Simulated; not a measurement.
# Ta4S8Al, PBEsol: a self-consistent calculation at fixed positions

Program: an electronic-structure code (development build), plane waves with its own PAW datasets. The cell is a known structure type with other elements put in, at an estimated volume, with no exact symmetry. It was generated, and needn't be a real material.

## Input

Lengths are in Å, energies in eV and positions fractional. Keys for the starting density, mixing and convergence are left out.

```yaml
crystal:
  lattice:
    - [6.57605282, 0.057064, 0.12175771]
    - [3.30038176, 6.06444332, -0.18681374]
    - [3.36706876, 1.79194158, 5.67611331]
  atoms:
    - { symbol: Ta, position: [0.402949, 0.406334, 0.393809] }
    - { symbol: S, position: [0.637877, 0.638169, 0.61967] }
    - { symbol: S, position: [0.640142, 0.637282, 0.097731] }
    - { symbol: S, position: [0.081415, 0.655173, 0.65506] }
    - { symbol: S, position: [0.635839, 0.111255, 0.638352] }
    - { symbol: Al, position: [0.998372, 0.985739, 0.009924] }
    - { symbol: S, position: [0.138185, 0.146642, 0.597392] }
    - { symbol: S, position: [0.601817, 0.146174, 0.144042] }
    - { symbol: S, position: [0.155958, 0.599734, 0.138231] }
    - { symbol: S, position: [0.134977, 0.136553, 0.134269] }
    - { symbol: Ta, position: [0.404737, 0.395361, 0.812841] }
    - { symbol: Ta, position: [0.824295, 0.401201, 0.399508] }
    - { symbol: Ta, position: [0.409709, 0.810479, 0.397923] }
kpoints:
  mp_grid: { grid: [4, 3, 3], shift: [0.5, 0.5, 0.0] }
magnetization:
  spin_polarized: false
scf:
  occupations: { method: fermi_dirac }
  lower_state_search: "off"
hamiltonian:
  pseudopotentials: { kind: paw }
  xc: pbesol
basis:
  ecutwfc: 420
```

## Result

- Free energy: -46842.2785 eV per cell, -3603.2522 eV per atom (its zero depends on the PAW datasets)
- Energy extrapolated to zero smearing: -46842.2083 eV per cell
- Valence electrons: 103
- k-points at the start of the run: 18
- Spin: not polarised

Electrons near each atom are the smooth valence density's integral over a sphere (radii in Å: Ta 1.40, S 1.32, Al 1.40). The spheres may overlap, only waves up to 11 Å⁻¹ are summed, and the values aren't ionic charges.

| Atom | Electrons |
|---|---|
| Ta 1 | 11.69 |
| S 2 | 5.93 |
| S 3 | 5.68 |
| S 4 | 5.56 |
| S 5 | 5.72 |
| Al 6 | 2.55 |
| S 7 | 5.53 |
| S 8 | 5.62 |
| S 9 | 5.60 |
| S 10 | 5.53 |
| Ta 11 | 11.70 |
| Ta 12 | 11.81 |
| Ta 13 | 11.70 |

Long-wave Fourier components of the smooth valence density, as its integral over the cell times exp(-iG·r), in electrons:

| h k l | d, Å | Re | Im |
|---|---|---|---|
| 0 1 0 | 5.833 | -20.3 | -8.79 |
| 0 0 1 | 5.680 | -19.4 | -9.46 |
| 1 1 1 | 5.470 | -18.0 | 10.9 |
| 1 0 0 | 5.330 | -19.2 | -7.60 |
| 1 0 1 | 4.919 | 7.77 | -0.65 |
| 1 1 0 | 4.823 | 8.17 | -0.55 |
| 0 1 1 | 4.731 | 8.27 | 0.23 |
| 0 1 -1 | 3.625 | 3.43 | -0.81 |
| 1 2 1 | 3.444 | 2.98 | -1.26 |
| 1 1 2 | 3.413 | 2.62 | -3.67 |
| 1 -1 0 | 3.406 | 3.61 | 0.03 |
| 1 0 -1 | 3.314 | 3.20 | -1.49 |
| 2 1 1 | 3.287 | 2.40 | -1.07 |
| 1 -1 1 | 3.042 | 8.10 | 8.07 |

This state isn't known to be the ground state.
